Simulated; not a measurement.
# Li3LaBi2, HSE06: a self-consistent calculation at fixed positions

Program: an electronic-structure code (development build), plane waves with its own PAW datasets. The cell is strained, with displaced atoms. It was generated, and needn't be a real material.

## Input

Lengths are in Å, energies in eV and positions fractional. Keys for the starting density, mixing and convergence are left out.

```yaml
crystal:
  lattice:
    - [4.739588, -0.019915, 0.00325]
    - [-2.387041, 3.96191, -0.074833]
    - [0.005215, -0.135639, 7.32261]
  atoms:
    - { symbol: Li, position: [0.368885, 0.731628, 0.638743] }
    - { symbol: Li, position: [0.662681, 0.39038, 0.352379] }
    - { symbol: Li, position: [0.974052, 0.008708, 0.440126] }
    - { symbol: La, position: [0.988394, 0.025476, 0.018141] }
    - { symbol: Bi, position: [0.415273, 0.673647, 0.263821] }
    - { symbol: Bi, position: [0.672137, 0.320662, 0.714956] }
kpoints:
  mp_grid: { grid: [3, 3, 2], shift: [0, 0, 0] }
magnetization:
  spin_polarized: false
scf:
  occupations: { method: fermi_dirac, width: 0.0574 }
hamiltonian:
  pseudopotentials: { kind: paw }
  xc: hse06
basis:
  ecutwfc: 420
```

## Result

The hybrid ran on the mesh above. Its free energy and density were then corrected to a 5×5×3 mesh, by adding the change that a PBE run showed between the two meshes.

- Free energy: -31672.8526 eV per cell, -5278.8088 eV per atom (its zero depends on the PAW datasets)
- Valence electrons: 50
- k-points at the start of the run: 10
- Spin: not polarised

Electrons near each atom are the smooth valence density's integral over a sphere (radii in Å: Li 1.40, La 1.40, Bi 1.40). The spheres may overlap, only waves up to 11 Å⁻¹ are summed, and the values aren't ionic charges.

| Atom | Electrons |
|---|---|
| Li 1 | 2.95 |
| Li 2 | 3.11 |
| Li 3 | 2.73 |
| La 4 | 8.15 |
| Bi 5 | 13.21 |
| Bi 6 | 13.05 |

Long-wave Fourier components of the smooth valence density, as its integral over the cell times exp(-iG·r), in electrons:

| h k l | d, Å | Re | Im |
|---|---|---|---|
| 0 0 1 | 7.319 | -0.97 | -2.27 |
| 1 -1 0 | 4.080 | -0.55 | 3.43 |
| 1 0 0 | 4.049 | -8.48 | 4.99 |
| 0 1 0 | 3.950 | -3.21 | -0.43 |
| 0 0 2 | 3.659 | -12.5 | -2.30 |
| 1 -1 1 | 3.594 | 19.9 | -5.34 |
| 1 0 -1 | 3.570 | 16.6 | -3.72 |
| 1 -1 -1 | 3.533 | -8.84 | 8.85 |
| 0 1 -1 | 3.531 | -8.39 | -0.24 |
| 1 0 1 | 3.516 | -3.77 | 0.82 |
| 0 1 1 | 3.423 | 18.5 | 0.12 |
| 1 -1 2 | 2.752 | 8.14 | 2.45 |
| 1 0 -2 | 2.740 | 13.6 | -2.96 |
| 0 1 -2 | 2.735 | 11.8 | -1.05 |

This state isn't known to be the ground state.
